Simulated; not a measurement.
# Cu4La4Mg2, a composed functional: a self-consistent calculation at fixed positions

Program: an electronic-structure code (development build), plane waves with its own PAW datasets. The cell is strained, with displaced atoms. It was generated, and needn't be a real material.

## Input

Lengths are in Å, energies in eV and positions fractional. Keys for the starting density, mixing and convergence are left out.

```yaml
crystal:
  lattice:
    - [7.883698, 0.036573, 0.030721]
    - [0.036573, 8.094161, -0.049214]
    - [0.015371, -0.024623, 4.017356]
  atoms:
    - { symbol: Cu, position: [0.369047, 0.867825, 0.019575] }
    - { symbol: Cu, position: [0.130378, 0.366366, 0.991938] }
    - { symbol: Cu, position: [0.619124, 0.117436, 0.988733] }
    - { symbol: Cu, position: [0.873512, 0.626351, 0.996438] }
    - { symbol: La, position: [0.149028, 0.680938, 0.509357] }
    - { symbol: La, position: [0.32681, 0.171657, 0.506521] }
    - { symbol: La, position: [0.831625, 0.323935, 0.485531] }
    - { symbol: La, position: [0.662985, 0.82999, 0.499242] }
    - { symbol: Mg, position: [0.988883, 0.009492, 0.999776] }
    - { symbol: Mg, position: [0.498292, 0.495952, 0.000322] }
kpoints:
  mp_grid: { grid: [1, 1, 3], shift: [0, 0, 0] }
magnetization:
  spin_polarized: false
scf:
  occupations: { method: fermi_dirac }
hamiltonian:
  pseudopotentials: { kind: paw }
  xc: { preset: r2scan0, exx: 0.131 }
basis:
  ecutwfc: 500
```

## Result

The hybrid ran on the mesh above. Its free energy and density were then corrected to a 3×3×5 mesh, by adding the change that an r2SCAN run showed between the two meshes.

- Free energy: -55432.9432 eV per cell, -5543.2943 eV per atom (its zero depends on the PAW datasets)
- Valence electrons: 140
- k-points at the start of the run: 2
- Spin: not polarised

Electrons near each atom are the smooth valence density's integral over a sphere (radii in Å: Cu 1.40, La 1.40, Mg 1.40). The spheres may overlap, only waves up to 11 Å⁻¹ are summed, and the values aren't ionic charges.

| Atom | Electrons |
|---|---|
| Cu 1 | 18.46 |
| Cu 2 | 18.47 |
| Cu 3 | 18.48 |
| Cu 4 | 18.47 |
| La 5 | 8.16 |
| La 6 | 8.18 |
| La 7 | 8.18 |
| La 8 | 8.17 |
| Mg 9 | 8.87 |
| Mg 10 | 8.82 |

Long-wave Fourier components of the smooth valence density, as its integral over the cell times exp(-iG·r), in electrons:

| h k l | d, Å | Re | Im |
|---|---|---|---|
| 0 1 0 | 8.093 | 1.64 | -0.10 |
| 1 0 0 | 7.883 | 0.37 | -0.40 |
| 1 1 0 | 5.673 | -25.0 | -0.01 |
| 1 -1 0 | 5.621 | -22.8 | 0.39 |
| 0 2 0 | 4.047 | 0.15 | -0.35 |
| 0 0 1 | 4.017 | 57.4 | 0.36 |
| 2 0 0 | 3.942 | 3.79 | 0.36 |
| 0 1 -1 | 3.616 | -1.88 | 0.84 |
| 1 2 0 | 3.614 | 28.3 | 2.33 |
| 1 0 1 | 3.591 | -1.87 | 0.43 |
| 1 -2 0 | 3.587 | -32.9 | 5.15 |
| 0 1 1 | 3.581 | 2.21 | -1.30 |
| 1 0 -1 | 3.568 | 0.12 | -1.93 |
| 2 1 0 | 3.557 | -28.7 | -1.00 |

This state isn't known to be the ground state.
